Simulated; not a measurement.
# K4Zn2Cd2, HSE06: a self-consistent calculation at fixed positions

Program: an electronic-structure code (development build), plane waves with its own PAW datasets. The cell is a known structure type with other elements put in, then strained and with its atoms displaced. It was generated, and needn't be a real material.

## Input

Lengths are in Å, energies in eV and positions fractional. Keys for the starting density, mixing and convergence are left out.

```yaml
crystal:
  lattice:
    - [-6.172705, 0.048867, -0.128033]
    - [0.141139, -4.100079, 4.930296]
    - [0.076049, 4.250073, 5.048073]
  atoms:
    - { symbol: K, position: [0.750176, 0.304202, 0.034185] }
    - { symbol: K, position: [0.238475, 0.002297, 0.325719] }
    - { symbol: K, position: [0.759639, 0.934117, 0.694076] }
    - { symbol: K, position: [0.246281, 0.675403, 0.948461] }
    - { symbol: Zn, position: [0.756012, 0.768494, 0.211506] }
    - { symbol: Zn, position: [0.247128, 0.220485, 0.779629] }
    - { symbol: Cd, position: [0.995547, 0.478954, 0.499976] }
    - { symbol: Cd, position: [0.510153, 0.495422, 0.494962] }
kpoints:
  mp_grid: { grid: [2, 2, 2], shift: [0, 0, 0] }
magnetization:
  spin_polarized: false
scf:
  occupations: { method: fermi_dirac }
hamiltonian:
  pseudopotentials: { kind: paw }
  xc: hse06
basis:
  ecutwfc: 420
```

## Result

The hybrid ran on the mesh above. Its free energy and density were then corrected to a 3×3×3 mesh, by adding the change that a PBE run showed between the two meshes.

- Free energy: -29308.0425 eV per cell, -3663.5053 eV per atom (its zero depends on the PAW datasets)
- Valence electrons: 100
- k-points at the start of the run: 8
- Spin: not polarised

Electrons near each atom are the smooth valence density's integral over a sphere (radii in Å: K 1.40, Zn 1.40, Cd 1.40). The spheres may overlap, only waves up to 11 Å⁻¹ are summed, and the values aren't ionic charges.

| Atom | Electrons |
|---|---|
| K 1 | 7.85 |
| K 2 | 7.85 |
| K 3 | 7.85 |
| K 4 | 7.85 |
| Zn 5 | 11.04 |
| Zn 6 | 11.03 |
| Cd 7 | 18.71 |
| Cd 8 | 18.72 |

Long-wave Fourier components of the smooth valence density, as its integral over the cell times exp(-iG·r), in electrons:

| h k l | d, Å | Re | Im |
|---|---|---|---|
| 0 0 1 | 6.495 | -23.2 | 0.73 |
| 0 1 0 | 6.308 | -24.2 | -0.26 |
| 1 0 0 | 6.168 | 1.82 | 1.65 |
| 0 1 1 | 4.984 | 38.2 | 2.44 |
| 1 0 -1 | 4.506 | -11.3 | -0.35 |
| 1 -1 0 | 4.500 | 11.4 | -0.75 |
| 1 0 1 | 4.439 | 11.0 | 0.30 |
| 1 1 0 | 4.325 | -9.41 | -3.15 |
| 0 1 -1 | 4.173 | 9.63 | 1.28 |
| 1 -1 -1 | 3.961 | 1.53 | -0.03 |
| 1 1 1 | 3.798 | -1.72 | 2.22 |
| 1 -1 1 | 3.483 | -16.1 | 2.07 |
| 1 1 -1 | 3.430 | 14.4 | 6.41 |
| 0 0 2 | 3.248 | 14.3 | 1.90 |

This state isn't known to be the ground state.
